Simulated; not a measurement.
# Pd2Eu2Tl4, r2SCAN: a self-consistent calculation at fixed positions

Program: an electronic-structure code (development build), plane waves with its own PAW datasets. The cell is strained, with displaced atoms. It was generated, and needn't be a real material.

## Input

Lengths are in Å, energies in eV and positions fractional. Keys for the starting density, mixing and convergence are left out.

```yaml
crystal:
  lattice:
    - [4.405438, 0.025294, -0.011625]
    - [2.172207, -5.314581, 0.031848]
    - [0.021128, 0.056744, -8.00581]
  atoms:
    - { symbol: Pd, position: [0.241063, 0.472121, 0.746651] }
    - { symbol: Pd, position: [0.798258, 0.60945, 0.252907] }
    - { symbol: Eu, position: [0.56543, 0.855417, 0.774121] }
    - { symbol: Eu, position: [0.427959, 0.154985, 0.231342] }
    - { symbol: Tl, position: [0.215419, 0.70684, 0.446903] }
    - { symbol: Tl, position: [0.852626, 0.333366, 0.957014] }
    - { symbol: Tl, position: [0.858254, 0.283553, 0.572149] }
    - { symbol: Tl, position: [0.079287, 0.789264, 0.068275] }
kpoints:
  mp_grid: { grid: [5, 4, 3], shift: [0.0, 0.0, 0.0] }
magnetization:
  spin_polarized: false
scf:
  occupations: { method: fermi_dirac }
  lower_state_search: standard
hamiltonian:
  pseudopotentials: { kind: paw }
  xc: r2scan
basis:
  ecutwfc: 500
```

## Result

- Free energy: -77353.9803 eV per cell, -9669.2475 eV per atom (its zero depends on the PAW datasets)
- Energy extrapolated to zero smearing: -77353.8069 eV per cell
- Valence electrons: 122
- k-points at the start of the run: 31
- Spin: not polarised

Electrons near each atom are the smooth valence density's integral over a sphere (radii in Å: Pd 1.40, Eu 1.40, Tl 1.40). The spheres may overlap, only waves up to 11 Å⁻¹ are summed, and the values aren't ionic charges.

| Atom | Electrons |
|---|---|
| Pd 1 | 17.41 |
| Pd 2 | 17.55 |
| Eu 3 | 14.73 |
| Eu 4 | 14.74 |
| Tl 5 | 11.46 |
| Tl 6 | 11.47 |
| Tl 7 | 11.40 |
| Tl 8 | 11.59 |

Long-wave Fourier components of the smooth valence density, as its integral over the cell times exp(-iG·r), in electrons:

| h k l | d, Å | Re | Im |
|---|---|---|---|
| 0 0 1 | 8.005 | 3.79 | -0.51 |
| 0 1 0 | 5.327 | -19.0 | 7.62 |
| 0 1 -1 | 4.464 | -0.60 | 5.13 |
| 0 1 1 | 4.406 | 9.03 | -4.46 |
| 1 0 0 | 4.087 | 4.29 | 0.02 |
| 1 1 0 | 4.055 | -12.6 | 1.78 |
| 0 0 2 | 4.003 | -24.9 | -2.97 |
| 1 0 1 | 3.655 | 10.2 | 1.44 |
| 1 0 -1 | 3.625 | -5.74 | 8.17 |
| 1 1 -1 | 3.618 | -4.85 | -6.44 |
| 1 1 1 | 3.616 | -6.54 | 6.44 |
| 0 1 -2 | 3.222 | 11.8 | -2.22 |
| 0 1 2 | 3.178 | -0.49 | -7.39 |
| 1 0 2 | 2.874 | 23.0 | -3.78 |

This state isn't known to be the ground state.
